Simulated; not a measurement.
# Mn2V2As2, LDA with spin-orbit coupling: a self-consistent calculation at fixed positions

Program: an electronic-structure code (development build), plane waves with its own PAW datasets. The cell matches entry 1008988 of the Crystallography Open Database, at 1.036 times its volume per atom.

## Input

Lengths are in Å, energies in eV and positions fractional. Keys for the starting density, mixing and convergence are left out.

```yaml
crystal:
  lattice:
    - [3.766149, 0.0, 0.0]
    - [0.0, 3.766149, 0.0]
    - [0.0, 0.0, 6.559899]
  atoms:
    - { symbol: Mn, position: [0.0, 0.5, 0.351], spin: 4.5, spin_axis: [1.0, 0.0, 0.0] }
    - { symbol: Mn, position: [0.5, 0.0, 0.649], spin: 4.5, spin_axis: [-0.5, 0.86602, 0.0] }
    - { symbol: V, position: [0.0, 0.0, 0.0], spin: 2, spin_axis: [-0.49999, -0.86603, 0.0] }
    - { symbol: V, position: [0.5, 0.5, 0.0], spin: 2, spin_axis: [1.0, 1.0e-05, 0.0] }
    - { symbol: As, position: [0.0, 0.5, 0.727] }
    - { symbol: As, position: [0.5, 0.0, 0.273] }
kpoints:
  mp_grid: { grid: [5, 5, 3], shift: [0.0, 0.0, 0.5] }
magnetization:
  noncollinear: true
  spin_orbit: true
scf:
  occupations: { method: fermi_dirac }
hamiltonian:
  pseudopotentials: { kind: paw_fr }
  xc: lda
basis:
  ecutwfc: 420
```

## Result

- Free energy: -22952.1780 eV per cell, -3825.3630 eV per atom (its zero depends on the PAW datasets)
- Energy extrapolated to zero smearing: -22952.1082 eV per cell
- Valence electrons: 86
- k-points at the start of the run: 50
- Spin: spinor wavefunctions
- Total spin moment of the cell: about (0.0, 0.0, 0.0) μB

Electrons near each atom are the smooth valence density's integral over a sphere (radii in Å: Mn 1.40, V 1.40, As 1.40). The spheres may overlap, only waves up to 11 Å⁻¹ are summed, and the values aren't ionic charges. The spin moments are the program's own, under a smooth weight round each atom that overlaps its neighbours', so an atom can show some of a neighbour's spin and they needn't add up to the total.

| Atom | Electrons | Spin moment (x, y, z), μB |
|---|---|---|
| Mn 1 | 14.28 | 2.66, -1.44, 0.00 |
| Mn 2 | 14.28 | -2.66, 1.44, 0.00 |
| V 3 | 12.37 | 0.00, 0.00, 0.00 |
| V 4 | 12.37 | 0.00, 0.00, 0.00 |
| As 5 | 14.39 | -0.01, 0.01, 0.00 |
| As 6 | 14.39 | 0.01, -0.01, 0.00 |

Long-wave Fourier components of the smooth valence density, as its integral over the cell times exp(-iG·r), in electrons:

| h k l | d, Å | Re | Im |
|---|---|---|---|
| 0 0 1 | 6.560 | 3.22 | 0.00 |
| 0 0 2 | 3.280 | -9.06 | 0.00 |
| 0 1 1 | 3.266 | 0.00 | -3.40 |
| 0 1 -1 | 3.266 | 0.00 | 3.40 |
| 1 0 1 | 3.266 | 0.00 | 3.40 |
| 1 0 -1 | 3.266 | 0.00 | -3.40 |
| 1 1 0 | 2.663 | -22.6 | 0.00 |
| 1 -1 0 | 2.663 | -22.6 | 0.00 |
| 0 1 2 | 2.473 | 0.00 | -12.3 |
| 0 1 -2 | 2.473 | 0.00 | 12.3 |
| 1 0 2 | 2.473 | 0.00 | 12.3 |
| 1 0 -2 | 2.473 | 0.00 | -12.3 |
| 1 1 1 | 2.467 | 27.4 | 0.00 |
| 1 1 -1 | 2.467 | 27.4 | 0.00 |

This state isn't known to be the ground state.
